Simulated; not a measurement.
# Si4Ir4Ho4, PBE: a self-consistent calculation at fixed positions

Program: an electronic-structure code (development build), plane waves with its own PAW datasets. The cell matches entry 1535398 of the Crystallography Open Database, at 1.040 times its volume per atom.

## Input

Lengths are in Å, energies in eV and positions fractional. Keys for the starting density, mixing and convergence are left out.

```yaml
crystal:
  lattice:
    - [6.860389, 0.0, 0.0]
    - [0.0, 4.2288, 0.0]
    - [0.0, 0.0, 7.549366]
  atoms:
    - { symbol: Si, position: [0.7038, 0.25, 0.3897] }
    - { symbol: Si, position: [0.7962, 0.75, 0.8897] }
    - { symbol: Si, position: [0.2038, 0.25, 0.1103] }
    - { symbol: Si, position: [0.2962, 0.75, 0.6103] }
    - { symbol: Ir, position: [0.343, 0.25, 0.43484] }
    - { symbol: Ir, position: [0.157, 0.75, 0.93484] }
    - { symbol: Ir, position: [0.843, 0.25, 0.06516] }
    - { symbol: Ir, position: [0.657, 0.75, 0.56516] }
    - { symbol: Ho, position: [0.9937, 0.25, 0.6863] }
    - { symbol: Ho, position: [0.5063, 0.75, 0.1863] }
    - { symbol: Ho, position: [0.4937, 0.25, 0.8137] }
    - { symbol: Ho, position: [0.0063, 0.75, 0.3137] }
kpoints:
  mp_grid: { grid: [3, 4, 3], shift: [0.0, 0.5, 0.0] }
magnetization:
  spin_polarized: false
scf:
  occupations: { method: gaussian, width: 0.2377 }
  lower_state_search: "off"
hamiltonian:
  pseudopotentials: { kind: paw }
  xc: pbe
basis:
  ecutwfc: 420
```

## Result

- Free energy: -95563.5056 eV per cell, -7963.6255 eV per atom (its zero depends on the PAW datasets)
- Energy extrapolated to zero smearing: -95562.2352 eV per cell
- Valence electrons: 168
- k-points at the start of the run: 8
- Spin: not polarised

Electrons near each atom are the smooth valence density's integral over a sphere (radii in Å: Si 1.40, Ir 1.40, Ho 1.40). The spheres may overlap, only waves up to 11 Å⁻¹ are summed, and the values aren't ionic charges.

| Atom | Electrons |
|---|---|
| Si 1 | 3.62 |
| Si 2 | 3.62 |
| Si 3 | 3.62 |
| Si 4 | 3.62 |
| Ir 5 | 16.05 |
| Ir 6 | 16.05 |
| Ir 7 | 16.05 |
| Ir 8 | 16.05 |
| Ho 9 | 19.04 |
| Ho 10 | 19.04 |
| Ho 11 | 19.04 |
| Ho 12 | 19.04 |

Long-wave Fourier components of the smooth valence density, as its integral over the cell times exp(-iG·r), in electrons:

| h k l | d, Å | Re | Im |
|---|---|---|---|
| 1 0 1 | 5.077 | 3.23 | 0.00 |
| 1 0 -1 | 5.077 | 3.23 | 0.00 |
| 0 0 2 | 3.775 | -9.26 | 0.00 |
| 0 1 1 | 3.689 | 33.3 | 0.00 |
| 0 1 -1 | 3.689 | -33.3 | 0.00 |
| 2 0 0 | 3.430 | 36.1 | 0.00 |
| 1 0 2 | 3.307 | 23.0 | 0.00 |
| 1 0 -2 | 3.307 | -23.0 | 0.00 |
| 1 1 1 | 3.249 | 28.1 | 0.00 |
| 1 1 -1 | 3.249 | 28.1 | 0.00 |
| 1 -1 1 | 3.249 | -28.1 | 0.00 |
| 1 -1 -1 | 3.249 | -28.1 | 0.00 |
| 2 0 1 | 3.123 | 9.37 | 0.00 |
| 2 0 -1 | 3.123 | -9.37 | 0.00 |

This state isn't known to be the ground state.
